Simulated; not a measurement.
# CRh2B2CeNbF6Li2, PBE: a self-consistent calculation at fixed positions

Program: an electronic-structure code (development build), plane waves with its own PAW datasets. The cell is a stack of two films. It was generated, and needn't be a real material.

## Input

Lengths are in Å, energies in eV and positions fractional. Keys for the starting density, mixing and convergence are left out.

```yaml
crystal:
  lattice:
    - [6.372476, -0.071324, -0.02165]
    - [1.619886, -4.09554, 0.038268]
    - [-0.026212, -0.080381, 7.559028]
  atoms:
    - { symbol: C, position: [0.805723, 0.878575, 0.235343] }
    - { symbol: Rh, position: [0.234022, 0.17189, 0.147436] }
    - { symbol: Rh, position: [0.353401, 0.59772, 0.331759] }
    - { symbol: B, position: [0.512288, 0.027876, 0.304459] }
    - { symbol: B, position: [0.053478, 0.742554, 0.179832] }
    - { symbol: Ce, position: [0.687153, 0.437442, 0.036247] }
    - { symbol: Nb, position: [0.530264, 0.833053, 0.706103] }
    - { symbol: F, position: [0.851044, 0.510659, 0.763923] }
    - { symbol: F, position: [0.709332, 0.069234, 0.582479] }
    - { symbol: F, position: [0.011081, 0.917067, 0.916968] }
    - { symbol: F, position: [0.436431, 0.56157, 0.835504] }
    - { symbol: F, position: [0.272064, 0.122952, 0.667537] }
    - { symbol: F, position: [0.098085, 0.729397, 0.533627] }
    - { symbol: Li, position: [0.96545, 0.12917, 0.607572] }
    - { symbol: Li, position: [0.166595, 0.527628, 0.773447] }
kpoints:
  mp_grid: { grid: [3, 5, 3], shift: [0.5, 0.0, 0.5] }
magnetization:
  spin_polarized: false
scf:
  occupations: { method: fermi_dirac }
  lower_state_search: "off"
hamiltonian:
  pseudopotentials: { kind: paw }
  xc: pbe
basis:
  ecutwfc: 420
```

## Result

- Free energy: -29757.0272 eV per cell, -1983.8018 eV per atom (its zero depends on the PAW datasets)
- Energy extrapolated to zero smearing: -29756.8558 eV per cell
- Valence electrons: 117
- k-points at the start of the run: 23
- Spin: not polarised

Electrons near each atom are the smooth valence density's integral over a sphere (radii in Å: C 1.06, Rh 1.40, B 1.15, Ce 1.40, Nb 1.40, F 0.96, Li 1.40). The spheres may overlap, only waves up to 11 Å⁻¹ are summed, and the values aren't ionic charges.

| Atom | Electrons |
|---|---|
| C 1 | 3.74 |
| Rh 2 | 16.27 |
| Rh 3 | 16.26 |
| B 4 | 2.71 |
| B 5 | 2.99 |
| Ce 6 | 9.41 |
| Nb 7 | 12.67 |
| F 8 | 6.78 |
| F 9 | 6.73 |
| F 10 | 6.67 |
| F 11 | 6.92 |
| F 12 | 6.94 |
| F 13 | 6.74 |
| Li 14 | 4.27 |
| Li 15 | 3.94 |

Long-wave Fourier components of the smooth valence density, as its integral over the cell times exp(-iG·r), in electrons:

| h k l | d, Å | Re | Im |
|---|---|---|---|
| 0 0 1 | 7.558 | 1.36 | 4.47 |
| 1 0 0 | 5.899 | -9.35 | -17.0 |
| 1 0 -1 | 4.683 | 20.4 | 1.90 |
| 1 0 1 | 4.618 | -12.0 | 4.05 |
| 1 1 0 | 4.172 | 6.09 | -2.98 |
| 0 1 0 | 4.077 | -0.32 | 8.66 |
| 0 0 2 | 3.779 | -18.4 | -12.0 |
| 1 1 1 | 3.671 | 6.97 | -17.5 |
| 1 1 -1 | 3.634 | -9.35 | -8.55 |
| 0 1 1 | 3.620 | -10.9 | -6.85 |
| 0 1 -1 | 3.556 | 1.54 | -12.4 |
| 1 0 -2 | 3.203 | 11.6 | 14.5 |
| 1 0 2 | 3.161 | 12.5 | 4.37 |
| 2 1 0 | 2.986 | -2.62 | 9.44 |

This state isn't known to be the ground state.
